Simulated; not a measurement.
# Ba5Ag2Sb4O2, r2SCAN: a self-consistent calculation at fixed positions

Program: an electronic-structure code (development build), plane waves with its own PAW datasets. The cell is disordered. It was generated, and needn't be a real material.

## Input

Lengths are in Å, energies in eV and positions fractional. Keys for the starting density, mixing and convergence are left out.

```yaml
crystal:
  lattice:
    - [6.992937, 0.810863, -0.422499]
    - [-0.559003, 7.434393, 0.237798]
    - [-0.439466, -0.321146, 7.322795]
  atoms:
    - { symbol: Ba, position: [0.603066, 0.945083, 0.606794] }
    - { symbol: Ba, position: [0.010447, 0.729087, 0.917396] }
    - { symbol: Ba, position: [0.339385, 0.344555, 0.399013] }
    - { symbol: Ba, position: [0.585244, 0.460807, 0.846468] }
    - { symbol: Ba, position: [0.380668, 0.054785, 0.012145] }
    - { symbol: Ag, position: [0.830295, 0.891513, 0.259836] }
    - { symbol: Ag, position: [0.892478, 0.251222, 0.316693] }
    - { symbol: Sb, position: [0.671449, 0.564965, 0.271369] }
    - { symbol: Sb, position: [0.120808, 0.95369, 0.550195] }
    - { symbol: Sb, position: [0.923034, 0.154714, 0.914383] }
    - { symbol: Sb, position: [0.020354, 0.38954, 0.6615] }
    - { symbol: O, position: [0.324843, 0.738915, 0.729568] }
    - { symbol: O, position: [0.788496, 0.612683, 0.578339] }
kpoints:
  mp_grid: { grid: [3, 3, 3], shift: [0.0, 0.0, 0.5] }
magnetization:
  spin_polarized: false
scf:
  occupations: { method: methfessel_paxton, width: 0.0356 }
  lower_state_search: "off"
hamiltonian:
  pseudopotentials: { kind: paw }
  xc: r2scan
basis:
  ecutwfc: 500
```

## Result

- Free energy: -72166.5999 eV per cell, -5551.2769 eV per atom (its zero depends on the PAW datasets)
- Energy extrapolated to zero smearing: -72166.6001 eV per cell
- Valence electrons: 160
- k-points at the start of the run: 14
- Spin: not polarised

Electrons near each atom are the smooth valence density's integral over a sphere (radii in Å: Ba 1.40, Ag 1.40, Sb 1.40, O 0.95). The spheres may overlap, only waves up to 11 Å⁻¹ are summed, and the values aren't ionic charges.

| Atom | Electrons |
|---|---|
| Ba 1 | 7.42 |
| Ba 2 | 7.44 |
| Ba 3 | 7.45 |
| Ba 4 | 7.43 |
| Ba 5 | 7.39 |
| Ag 6 | 18.13 |
| Ag 7 | 18.11 |
| Sb 8 | 13.17 |
| Sb 9 | 13.05 |
| Sb 10 | 13.28 |
| Sb 11 | 13.19 |
| O 12 | 5.53 |
| O 13 | 5.56 |

Long-wave Fourier components of the smooth valence density, as its integral over the cell times exp(-iG·r), in electrons:

| h k l | d, Å | Re | Im |
|---|---|---|---|
| 0 1 0 | 7.454 | 8.39 | -8.17 |
| 0 0 1 | 7.286 | -17.6 | -5.79 |
| 1 0 0 | 6.993 | 34.4 | 30.1 |
| 1 0 -1 | 5.390 | -36.2 | 0.96 |
| 0 1 -1 | 5.217 | 7.07 | 3.38 |
| 0 1 1 | 5.204 | 1.09 | -6.01 |
| 1 1 0 | 5.199 | 11.5 | -22.4 |
| 1 -1 0 | 5.006 | 14.6 | 8.77 |
| 1 0 1 | 4.759 | 22.4 | 2.42 |
| 1 1 -1 | 4.433 | 1.16 | 9.65 |
| 1 -1 -1 | 4.305 | -5.41 | 22.4 |
| 1 1 1 | 4.056 | 12.9 | 6.70 |
| 1 -1 1 | 3.968 | -0.70 | -23.8 |
| 0 2 0 | 3.727 | 3.46 | 12.6 |

This state isn't known to be the ground state.
